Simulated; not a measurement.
# Mo2Y2Si2, PBE: a self-consistent calculation at fixed positions

Program: an electronic-structure code (development build), plane waves with its own PAW datasets. The cell is a known structure type with other elements put in, then strained and with its atoms displaced. It was generated, and needn't be a real material.

## Input

Lengths are in Å, energies in eV and positions fractional. Keys for the starting density, mixing and convergence are left out.

```yaml
crystal:
  lattice:
    - [4.254154, -0.006494, 0.009981]
    - [-2.132701, 3.607351, 0.03227]
    - [0.017926, 0.077272, 7.499261]
  atoms:
    - { symbol: Mo, position: [0.334241, 0.663091, 0.254086] }
    - { symbol: Mo, position: [0.661689, 0.320649, 0.750869] }
    - { symbol: "Y", position: [0.985904, 0.986216, 0.998632] }
    - { symbol: "Y", position: [0.002623, 0.010513, 0.497962] }
    - { symbol: Si, position: [0.349343, 0.677454, 0.745612] }
    - { symbol: Si, position: [0.659078, 0.330369, 0.25079] }
kpoints:
  mp_grid: { grid: [5, 5, 3], shift: [0.0, 0.0, 0.5] }
magnetization:
  spin_polarized: false
scf:
  occupations: { method: methfessel_paxton, width: 0.079 }
  lower_state_search: "off"
hamiltonian:
  pseudopotentials: { kind: paw }
  xc: pbe
basis:
  ecutwfc: 420
```

## Result

- Free energy: -18881.1945 eV per cell, -3146.8658 eV per atom (its zero depends on the PAW datasets)
- Energy extrapolated to zero smearing: -18881.1945 eV per cell
- Valence electrons: 58
- k-points at the start of the run: 38
- Spin: not polarised

Electrons near each atom are the smooth valence density's integral over a sphere (radii in Å: Mo 1.40, Y 1.40, Si 1.40). The spheres may overlap, only waves up to 11 Å⁻¹ are summed, and the values aren't ionic charges.

| Atom | Electrons |
|---|---|
| Mo 1 | 12.92 |
| Mo 2 | 12.92 |
| Y 3 | 9.00 |
| Y 4 | 9.03 |
| Si 5 | 3.78 |
| Si 6 | 3.77 |

Long-wave Fourier components of the smooth valence density, as its integral over the cell times exp(-iG·r), in electrons:

| h k l | d, Å | Re | Im |
|---|---|---|---|
| 0 0 1 | 7.498 | -0.36 | -0.04 |
| 0 0 2 | 3.749 | -9.39 | 0.79 |
| 1 -1 0 | 3.669 | 1.81 | 0.72 |
| 1 0 0 | 3.658 | 1.31 | 0.40 |
| 0 1 0 | 3.603 | 2.45 | -0.28 |
| 1 0 1 | 3.307 | -12.2 | 0.59 |
| 1 -1 -1 | 3.304 | -12.1 | 0.06 |
| 1 -1 1 | 3.287 | 12.2 | -1.13 |
| 0 1 1 | 3.274 | 12.5 | 1.47 |
| 1 0 -1 | 3.269 | 12.3 | 1.14 |
| 0 1 -1 | 3.222 | -12.2 | -0.18 |
| 1 0 2 | 2.638 | 16.8 | 0.37 |
| 1 -1 -2 | 2.631 | 16.5 | -0.03 |
| 0 1 2 | 2.625 | 15.6 | 0.40 |

This state isn't known to be the ground state.
